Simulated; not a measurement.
# U2Rh6, PBE +U: a self-consistent calculation at fixed positions

Program: an electronic-structure code (development build), plane waves with its own PAW datasets. The cell matches entry 1538854 of the Crystallography Open Database, at 1.034 times its volume per atom.

## Input

Lengths are in Å, energies in eV and positions fractional. Keys for the starting density, mixing and convergence are left out.

```yaml
crystal:
  lattice:
    - [4.04036571, 4.04036571, 0.0]
    - [4.04036571, -4.04036571, 0.0]
    - [0.0, 0.0, 4.04036571]
  atoms:
    - { symbol: U, position: [0.0, 0.0, 0.0], spin: 2.0 }
    - { symbol: U, position: [0.5, 0.5, 0.0], spin: 2.0 }
    - { symbol: Rh, position: [0.25, 0.75, 0.5], spin: 1.0 }
    - { symbol: Rh, position: [0.75, 0.25, 0.5], spin: 1.0 }
    - { symbol: Rh, position: [0.25, 0.25, 0.5], spin: 1.0 }
    - { symbol: Rh, position: [0.75, 0.75, 0.5], spin: 1.0 }
    - { symbol: Rh, position: [0.0, 0.5, 0.0], spin: 1.0 }
    - { symbol: Rh, position: [0.5, 0.0, 0.0], spin: 1.0 }
kpoints:
  mp_grid: { grid: [3, 3, 5], shift: [0.0, 0.0, 0.0] }
magnetization:
  spin_polarized: true
scf:
  occupations: { method: fermi_dirac }
hamiltonian:
  pseudopotentials: { kind: paw }
  xc: pbe
  hubbard:
    projectors: all-electron-ortho-atomic
    sites:
      - { species: Rh, l: d, u_eff: 2.62 }
      - { species: U, l: f, u_eff: 4.29 }
basis:
  ecutwfc: 420
```

## Result

- Free energy: -66586.7181 eV per cell, -8323.3398 eV per atom (its zero depends on the PAW datasets)
- Energy extrapolated to zero smearing: -66586.6282 eV per cell
- Valence electrons: 130
- k-points at the start of the run: 9
- Spin: collinear
- Total spin moment of the cell: about 3.8 μB

Electrons near each atom are the smooth valence density's integral over a sphere (radii in Å: U 1.40, Rh 1.40). The spheres may overlap, only waves up to 11 Å⁻¹ are summed, and the values aren't ionic charges. The spin moments are the program's own, from other spheres that don't overlap.

| Atom | Electrons | Spin moment, μB |
|---|---|---|
| U 1 | 11.04 | 1.90 |
| U 2 | 11.04 | 1.90 |
| Rh 3 | 16.44 | -0.06 |
| Rh 4 | 16.44 | -0.06 |
| Rh 5 | 16.44 | -0.06 |
| Rh 6 | 16.44 | -0.06 |
| Rh 7 | 16.44 | -0.07 |
| Rh 8 | 16.44 | -0.07 |

Long-wave Fourier components of the smooth valence density, as the integral over the cell of the density times exp(-iG·r), in electrons:

| h k l | d, Å | Re | Im |
|---|---|---|---|
| 0 0 1 | 4.040 | -10.1 | 0.00 |
| 1 1 0 | 4.040 | -10.1 | 0.00 |
| 1 -1 0 | 4.040 | -10.1 | 0.00 |
| 0 2 0 | 2.857 | -10.7 | 0.00 |
| 1 1 1 | 2.857 | -10.6 | 0.00 |
| 1 1 -1 | 2.857 | -10.6 | 0.00 |
| 1 -1 1 | 2.857 | -10.6 | 0.00 |
| 1 -1 -1 | 2.857 | -10.6 | 0.00 |
| 2 0 0 | 2.857 | -10.7 | 0.00 |
| 0 2 1 | 2.333 | 56.0 | 0.00 |
| 0 2 -1 | 2.333 | 56.0 | 0.00 |
| 2 0 1 | 2.333 | 56.0 | 0.00 |
| 2 0 -1 | 2.333 | 56.0 | 0.00 |
| 0 0 2 | 2.020 | 44.8 | 0.00 |

This state isn't known to be the ground state. An open f shell has many self-consistent states, and a run often ends in a higher one.
